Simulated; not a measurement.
# CHF3, BLYP: a self-consistent calculation at fixed positions

Program: an electronic-structure code (development build), plane waves with its own PAW datasets. The system is an isolated atom, molecule or cluster in a periodic box.

## Input

Lengths are in Å, energies in eV and positions fractional. Keys for the starting density, mixing and convergence are left out.

```yaml
crystal:
  lattice:
    - [10.074779, 0.0, 0.0]
    - [0.0, 9.870401, 0.0]
    - [0.0, 0.0, 9.902323]
  atoms:
    - { symbol: C, position: [0.518660227, 0.459770895, 0.500363741] }
    - { symbol: H, position: [0.536491277, 0.422276543, 0.593622801] }
    - { symbol: F, position: [0.600579005, 0.407691505, 0.406377199] }
    - { symbol: F, position: [0.540039405, 0.592308495, 0.497374629] }
    - { symbol: F, position: [0.399420995, 0.439272757, 0.475290222] }
kpoints:
  mp_grid: { grid: [1, 1, 1], shift: [0.0, 0.0, 0.0] }
magnetization:
  spin_polarized: false
scf:
  occupations: { method: gaussian, width: 0.1038 }
  lower_state_search: "off"
hamiltonian:
  pseudopotentials: { kind: paw }
  xc: blyp
basis:
  ecutwfc: 420
```

## Result

- Free energy: -2698.2976 eV per cell, -539.6595 eV per atom (its zero depends on the PAW datasets)
- Energy extrapolated to zero smearing: -2698.2976 eV per cell
- Valence electrons: 26
- k-points at the start of the run: 1
- Spin: not polarised

Electrons near each atom are the smooth valence density's integral over a sphere (radii in Å: C 1.06, H 0.66, F 0.96). The spheres may overlap, only waves up to 11 Å⁻¹ are summed, and the values aren't ionic charges.

| Atom | Electrons |
|---|---|
| C 1 | 6.31 |
| H 2 | 1.02 |
| F 3 | 6.85 |
| F 4 | 6.88 |
| F 5 | 6.98 |

Long-wave Fourier components of the smooth valence density, as its integral over the cell times exp(-iG·r), in electrons:

| h k l | d, Å | Re | Im |
|---|---|---|---|
| 1 0 0 | 10.075 | -22.2 | 2.38 |
| 0 0 1 | 9.902 | -23.8 | -4.55 |
| 0 1 0 | 9.870 | -22.2 | -3.84 |
| 1 0 1 | 7.062 | 21.9 | 1.87 |
| 1 0 -1 | 7.062 | 18.9 | -5.15 |
| 1 1 0 | 7.051 | 18.9 | 1.00 |
| 1 -1 0 | 7.051 | 19.0 | -4.23 |
| 0 1 1 | 6.991 | 18.1 | 6.77 |
| 0 1 -1 | 6.991 | 22.5 | -0.77 |
| 1 1 1 | 5.744 | -16.6 | -4.73 |
| 1 1 -1 | 5.744 | -17.5 | 2.88 |
| 1 -1 1 | 5.744 | -20.7 | 0.97 |
| 1 -1 -1 | 5.744 | -15.0 | 4.97 |
| 2 0 0 | 5.037 | 13.1 | -4.20 |

This state isn't known to be the ground state.
